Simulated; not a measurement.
# Pd3Y, HSE06: a self-consistent calculation at fixed positions

Program: an electronic-structure code (development build), plane waves with its own PAW datasets. The cell is strained, with displaced atoms. It was generated, and needn't be a real material.

## Input

Lengths are in Å, energies in eV and positions fractional. Keys for the starting density, mixing and convergence are left out.

```yaml
crystal:
  lattice:
    - [3.982649, 0.097808, -0.039631]
    - [0.097808, 4.001881, 0.035165]
    - [-0.039631, 0.035165, 4.140163]
  atoms:
    - { symbol: Pd, position: [0.024192, 0.488817, 0.527728], spin: 1.0 }
    - { symbol: Pd, position: [0.531451, 0.0156, 0.481214], spin: 1.0 }
    - { symbol: Pd, position: [0.549288, 0.480345, 0.959983], spin: 1.0 }
    - { symbol: "Y", position: [0.028287, 0.034599, 0.023945] }
kpoints:
  mp_grid: { grid: [3, 3, 3], shift: [0, 0, 0] }
magnetization:
  spin_polarized: true
scf:
  occupations: { method: fermi_dirac }
hamiltonian:
  pseudopotentials: { kind: paw }
  xc: hse06
basis:
  ecutwfc: 420
```

## Result

The hybrid ran on the mesh above. Its free energy and density were then corrected to a 5×5×4 mesh, by adding the change that a PBE run showed between the two meshes.

- Free energy: -24780.3937 eV per cell, -6195.0984 eV per atom (its zero depends on the PAW datasets)
- Valence electrons: 65
- k-points at the start of the run: 14
- Spin: collinear, with every site's spin moment under 0.01 μB

Electrons near each atom are the smooth valence density's integral over a sphere (radii in Å: Pd 1.40, Y 1.40). The spheres may overlap, only waves up to 11 Å⁻¹ are summed, and the values aren't ionic charges.

| Atom | Electrons |
|---|---|
| Pd 1 | 17.51 |
| Pd 2 | 17.49 |
| Pd 3 | 17.53 |
| Y 4 | 9.11 |

Long-wave Fourier components of the smooth valence density, as its integral over the cell times exp(-iG·r), in electrons:

| h k l | d, Å | Re | Im |
|---|---|---|---|
| 0 0 1 | 4.139 | -7.38 | 3.24 |
| 0 1 0 | 3.998 | -7.20 | -5.61 |
| 1 0 0 | 3.978 | -6.44 | 3.69 |
| 0 1 1 | 2.902 | -5.94 | -7.43 |
| 1 0 -1 | 2.898 | -5.17 | 2.12 |
| 1 1 0 | 2.892 | -6.40 | 0.18 |
| 0 1 -1 | 2.850 | -6.29 | 6.21 |
| 1 0 1 | 2.840 | -5.97 | 1.82 |
| 1 -1 0 | 2.753 | -6.87 | -0.89 |
| 1 1 -1 | 2.373 | 29.9 | -7.73 |
| 1 1 1 | 2.369 | 30.7 | -5.36 |
| 1 -1 -1 | 2.321 | 28.5 | -7.46 |
| 1 -1 1 | 2.265 | 29.1 | -5.25 |
| 0 0 2 | 2.070 | 24.6 | 2.05 |

This state isn't known to be the ground state.
